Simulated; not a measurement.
# Cs2C2Si6, a composed functional: a self-consistent calculation at fixed positions

Program: an electronic-structure code (development build), plane waves with its own PAW datasets. The cell is a known structure type with other elements put in, then strained and with its atoms displaced. It was generated, and needn't be a real material.

## Input

Lengths are in Å, energies in eV and positions fractional. Keys for the starting density, mixing and convergence are left out.

```yaml
crystal:
  lattice:
    - [3.337718, 5.731845, -0.014901]
    - [-3.247618, 5.679826, -0.030953]
    - [0.013768, -0.022709, 5.640603]
  atoms:
    - { symbol: Cs, position: [0.337607, 0.321431, 0.774606] }
    - { symbol: Cs, position: [0.676126, 0.612715, 0.249274] }
    - { symbol: C, position: [0.013589, 0.979288, 0.003105] }
    - { symbol: C, position: [0.001554, 0.991512, 0.505632] }
    - { symbol: Si, position: [0.140438, 0.706707, 0.29662] }
    - { symbol: Si, position: [0.308457, 0.864432, 0.751251] }
    - { symbol: Si, position: [0.153886, 0.170084, 0.277668] }
    - { symbol: Si, position: [0.846069, 0.304328, 0.774718] }
    - { symbol: Si, position: [0.664237, 0.173783, 0.288191] }
    - { symbol: Si, position: [0.830884, 0.829018, 0.748578] }
kpoints:
  mp_grid: { grid: [3, 3, 3], shift: [0.0, 0.0, 0.0] }
magnetization:
  spin_polarized: false
scf:
  occupations: { method: fermi_dirac }
  lower_state_search: "off"
hamiltonian:
  pseudopotentials: { kind: paw }
  xc: { exchange: slater, correlation: pbe }
basis:
  ecutwfc: 420
```

## Result

- Free energy: -14914.9329 eV per cell, -1491.4933 eV per atom (its zero depends on the PAW datasets)
- Energy extrapolated to zero smearing: -14914.8195 eV per cell
- Valence electrons: 50
- k-points at the start of the run: 14
- Spin: not polarised

Electrons near each atom are the smooth valence density's integral over a sphere (radii in Å: Cs 1.40, C 1.06, Si 1.40). The spheres may overlap, only waves up to 11 Å⁻¹ are summed, and the values aren't ionic charges.

| Atom | Electrons |
|---|---|
| Cs 1 | 6.72 |
| Cs 2 | 6.73 |
| C 3 | 3.40 |
| C 4 | 3.58 |
| Si 5 | 3.13 |
| Si 6 | 2.97 |
| Si 7 | 2.87 |
| Si 8 | 2.92 |
| Si 9 | 2.84 |
| Si 10 | 2.83 |

Long-wave Fourier components of the smooth valence density, as its integral over the cell times exp(-iG·r), in electrons:

| h k l | d, Å | Re | Im |
|---|---|---|---|
| 1 0 0 | 5.743 | 4.40 | -0.01 |
| 1 1 0 | 5.705 | 4.98 | -0.72 |
| 0 1 0 | 5.665 | 3.20 | -1.27 |
| 0 0 1 | 5.640 | -0.51 | 0.19 |
| 1 1 -1 | 4.027 | 4.91 | 1.33 |
| 1 0 1 | 4.024 | 4.87 | -0.57 |
| 1 0 -1 | 4.024 | -5.91 | -0.03 |
| 0 1 -1 | 4.013 | -5.07 | -2.41 |
| 1 1 1 | 3.995 | -6.06 | -1.72 |
| 0 1 1 | 3.980 | 3.75 | 1.29 |
| 2 1 0 | 3.316 | 9.46 | 0.57 |
| 1 -1 0 | 3.292 | 9.26 | -2.96 |
| 1 2 0 | 3.271 | 8.72 | 2.62 |
| 2 0 0 | 2.871 | -0.57 | -0.51 |

This state isn't known to be the ground state.
